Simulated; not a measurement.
# TbRh5, PBE: a self-consistent calculation at fixed positions

Program: an electronic-structure code (development build), plane waves with its own PAW datasets. The cell matches entry 1523666 of the Crystallography Open Database, at 0.969 times its volume per atom.

## Input

Lengths are in Å, energies in eV and positions fractional. Keys for the starting density, mixing and convergence are left out.

```yaml
crystal:
  lattice:
    - [5.08087498, 0.0, 0.0]
    - [-2.54043749, 4.40016243, 0.0]
    - [0.0, 0.0, 4.24560843]
  atoms:
    - { symbol: Tb, position: [0.0, 0.0, 0.0] }
    - { symbol: Rh, position: [0.5, 0.0, 0.5] }
    - { symbol: Rh, position: [0.5, 0.5, 0.5] }
    - { symbol: Rh, position: [0.0, 0.5, 0.5] }
    - { symbol: Rh, position: [0.3333, 0.6667, 0.0] }
    - { symbol: Rh, position: [0.6666, 0.3333, 0.0] }
kpoints:
  mp_grid: { grid: [4, 4, 4], shift: [0.0, 0.0, 0.0] }
magnetization:
  spin_polarized: true
scf:
  occupations: { method: fermi_dirac }
hamiltonian:
  pseudopotentials: { kind: paw }
  xc: pbe
basis:
  ecutwfc: 420
```

## Result

- Free energy: -41959.6942 eV per cell, -6993.2824 eV per atom (its zero depends on the PAW datasets)
- Energy extrapolated to zero smearing: -41959.5239 eV per cell
- Valence electrons: 104
- k-points at the start of the run: 21
- Spin: collinear
- Total spin moment of the cell: about 6.2 μB

Electrons near each atom are the smooth valence density's integral over a sphere (radii in Å: Tb 1.40, Rh 1.40). The spheres may overlap, only waves up to 11 Å⁻¹ are summed, and the values aren't ionic charges. The spin moments are the program's own, from other spheres that don't overlap.

| Atom | Electrons | Spin moment, μB |
|---|---|---|
| Tb 1 | 16.78 | 5.94 |
| Rh 2 | 16.62 | -0.01 |
| Rh 3 | 16.62 | -0.01 |
| Rh 4 | 16.62 | -0.01 |
| Rh 5 | 16.55 | 0.10 |
| Rh 6 | 16.55 | 0.10 |

Long-wave Fourier components of the smooth valence density, as its integral over the cell times exp(-iG·r), in electrons:

| h k l | d, Å | Re | Im |
|---|---|---|---|
| 1 0 0 | 4.400 | -12.5 | 0.00 |
| 1 -1 0 | 4.400 | -12.5 | 0.00 |
| 0 1 0 | 4.400 | -12.5 | 0.00 |
| 0 0 1 | 4.246 | 1.08 | 0.00 |
| 1 0 1 | 3.055 | 11.6 | 0.00 |
| 1 0 -1 | 3.055 | 11.6 | 0.00 |
| 1 -1 1 | 3.055 | 11.6 | 0.00 |
| 1 -1 -1 | 3.055 | 11.6 | 0.00 |
| 0 1 1 | 3.055 | 11.6 | 0.00 |
| 0 1 -1 | 3.055 | 11.6 | 0.00 |
| 2 -1 0 | 2.540 | 18.9 | 0.01 |
| 1 1 0 | 2.540 | 18.9 | 0.01 |
| 1 -2 0 | 2.540 | 18.9 | 0.01 |
| 2 0 0 | 2.200 | 23.7 | 0.00 |

This state isn't known to be the ground state. An open f shell has many self-consistent states, and a run often ends in a higher one.
